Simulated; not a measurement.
# YPt3, PBE with spin-orbit coupling: a self-consistent calculation at fixed positions

Program: an electronic-structure code (development build), plane waves with its own PAW datasets. The cell is a known structure type with other elements put in, then strained and with its atoms displaced. It was generated, and needn't be a real material.

## Input

Lengths are in Å, energies in eV and positions fractional. Keys for the starting density, mixing and convergence are left out.

```yaml
crystal:
  lattice:
    - [4.059641, 0.004527, 1.1e-05]
    - [0.004527, 3.994802, 0.01667]
    - [1.1e-05, 0.01667, 4.047276]
  atoms:
    - { symbol: "Y", position: [0.001974, 0.001005, 0.019268] }
    - { symbol: Pt, position: [0.027131, 0.494495, 0.488353] }
    - { symbol: Pt, position: [0.483238, 0.049647, 0.454401] }
    - { symbol: Pt, position: [0.479097, 0.535591, 0.986529] }
kpoints:
  mp_grid: { grid: [5, 5, 5], shift: [0.5, 0.0, 0.5] }
magnetization:
  noncollinear: true
  spin_orbit: true
scf:
  occupations: { method: fermi_dirac }
hamiltonian:
  pseudopotentials: { kind: paw_fr }
  xc: pbe
basis:
  ecutwfc: 420
```

## Result

- Free energy: -41525.2098 eV per cell, -10381.3024 eV per atom (its zero depends on the PAW datasets)
- Energy extrapolated to zero smearing: -41525.1612 eV per cell
- Valence electrons: 65
- k-points at the start of the run: 63
- Spin: spinor wavefunctions, with every site's spin moment under 0.01 μB

Electrons near each atom are the smooth valence density's integral over a sphere (radii in Å: Y 1.40, Pt 1.40). The spheres may overlap, only waves up to 11 Å⁻¹ are summed, and the values aren't ionic charges.

| Atom | Electrons |
|---|---|
| Y 1 | 9.35 |
| Pt 2 | 17.16 |
| Pt 3 | 17.17 |
| Pt 4 | 17.13 |

Long-wave Fourier components of the smooth valence density, as its integral over the cell times exp(-iG·r), in electrons:

| h k l | d, Å | Re | Im |
|---|---|---|---|
| 1 0 0 | 4.060 | -6.40 | -5.57 |
| 0 0 1 | 4.047 | -5.90 | -4.54 |
| 0 1 0 | 3.995 | -6.68 | -1.63 |
| 1 0 -1 | 2.866 | -5.26 | 0.68 |
| 1 0 1 | 2.866 | -5.92 | 2.06 |
| 0 1 1 | 2.855 | -5.35 | 2.16 |
| 1 1 0 | 2.851 | -5.08 | 2.44 |
| 1 -1 0 | 2.844 | -4.89 | 1.47 |
| 0 1 -1 | 2.831 | -3.09 | 9.10 |
| 1 1 1 | 2.337 | 28.0 | -0.42 |
| 1 -1 -1 | 2.333 | 27.3 | 1.41 |
| 1 1 -1 | 2.324 | 26.6 | -6.52 |
| 1 -1 1 | 2.321 | 25.0 | 7.11 |
| 2 0 0 | 2.030 | 21.7 | 0.79 |

This state isn't known to be the ground state.
